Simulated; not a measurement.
# Y3Ga3Mg3, PBE with spin-orbit coupling: a self-consistent calculation at fixed positions

Program: an electronic-structure code (development build), plane waves with its own PAW datasets. The cell is strained, with displaced atoms. It was generated, and needn't be a real material.

## Input

Lengths are in Å, energies in eV and positions fractional. Keys for the starting density, mixing and convergence are left out.

```yaml
crystal:
  lattice:
    - [3.51749, 6.279697, 0.007166]
    - [-3.533577, 6.288984, -0.023713]
    - [0.018779, -0.00581, 4.323021]
  atoms:
    - { symbol: "Y", position: [0.57285, 0.411345, 0.466631] }
    - { symbol: "Y", position: [0.446061, 0.990895, 0.486939] }
    - { symbol: "Y", position: [0.993527, 0.586709, 0.46928] }
    - { symbol: Ga, position: [0.343383, 0.321301, 0.013942] }
    - { symbol: Ga, position: [0.646832, 0.6719, 0.9941] }
    - { symbol: Ga, position: [0.995263, 0.995961, 0.51299] }
    - { symbol: Mg, position: [0.234737, 0.756926, 0.978172] }
    - { symbol: Mg, position: [0.751671, 0.990583, 0.014296] }
    - { symbol: Mg, position: [0.008991, 0.238925, 0.001274] }
kpoints:
  mp_grid: { grid: [3, 3, 4], shift: [0.0, 0.0, 0.5] }
magnetization:
  noncollinear: true
  spin_orbit: true
scf:
  occupations: { method: cold, width: 0.24 }
hamiltonian:
  pseudopotentials: { kind: paw_fr }
  xc: pbe
basis:
  ecutwfc: 420
```

## Result

- Free energy: -28673.1023 eV per cell, -3185.9003 eV per atom (its zero depends on the PAW datasets)
- Energy extrapolated to zero smearing: -28673.1180 eV per cell
- Valence electrons: 102
- k-points at the start of the run: 18
- Spin: spinor wavefunctions, with every site's spin moment under 0.01 μB

Electrons near each atom are the smooth valence density's integral over a sphere (radii in Å: Y 1.40, Ga 1.40, Mg 1.40). The spheres may overlap, only waves up to 11 Å⁻¹ are summed, and the values aren't ionic charges.

| Atom | Electrons |
|---|---|
| Y 1 | 8.88 |
| Y 2 | 8.90 |
| Y 3 | 8.89 |
| Ga 4 | 12.25 |
| Ga 5 | 12.22 |
| Ga 6 | 12.18 |
| Mg 7 | 9.10 |
| Mg 8 | 9.14 |
| Mg 9 | 9.01 |

Long-wave Fourier components of the smooth valence density, as its integral over the cell times exp(-iG·r), in electrons:

| h k l | d, Å | Re | Im |
|---|---|---|---|
| 1 1 0 | 6.284 | 2.24 | 2.31 |
| 0 1 0 | 6.156 | 4.77 | 1.04 |
| 1 0 0 | 6.143 | 0.49 | 0.81 |
| 0 0 1 | 4.323 | 13.6 | -2.93 |
| 1 2 0 | 3.606 | 14.0 | 4.87 |
| 2 1 0 | 3.598 | 16.2 | -3.77 |
| 1 1 -1 | 3.566 | -8.97 | -4.30 |
| 1 1 1 | 3.557 | -4.68 | 0.56 |
| 0 1 -1 | 3.553 | -3.98 | -2.34 |
| 1 0 1 | 3.546 | -6.63 | -0.29 |
| 1 -1 0 | 3.525 | 15.8 | 3.91 |
| 1 0 -1 | 3.525 | -8.87 | -3.43 |
| 0 1 1 | 3.523 | -8.45 | 1.67 |
| 2 2 0 | 3.142 | 3.61 | 0.15 |

This state isn't known to be the ground state.
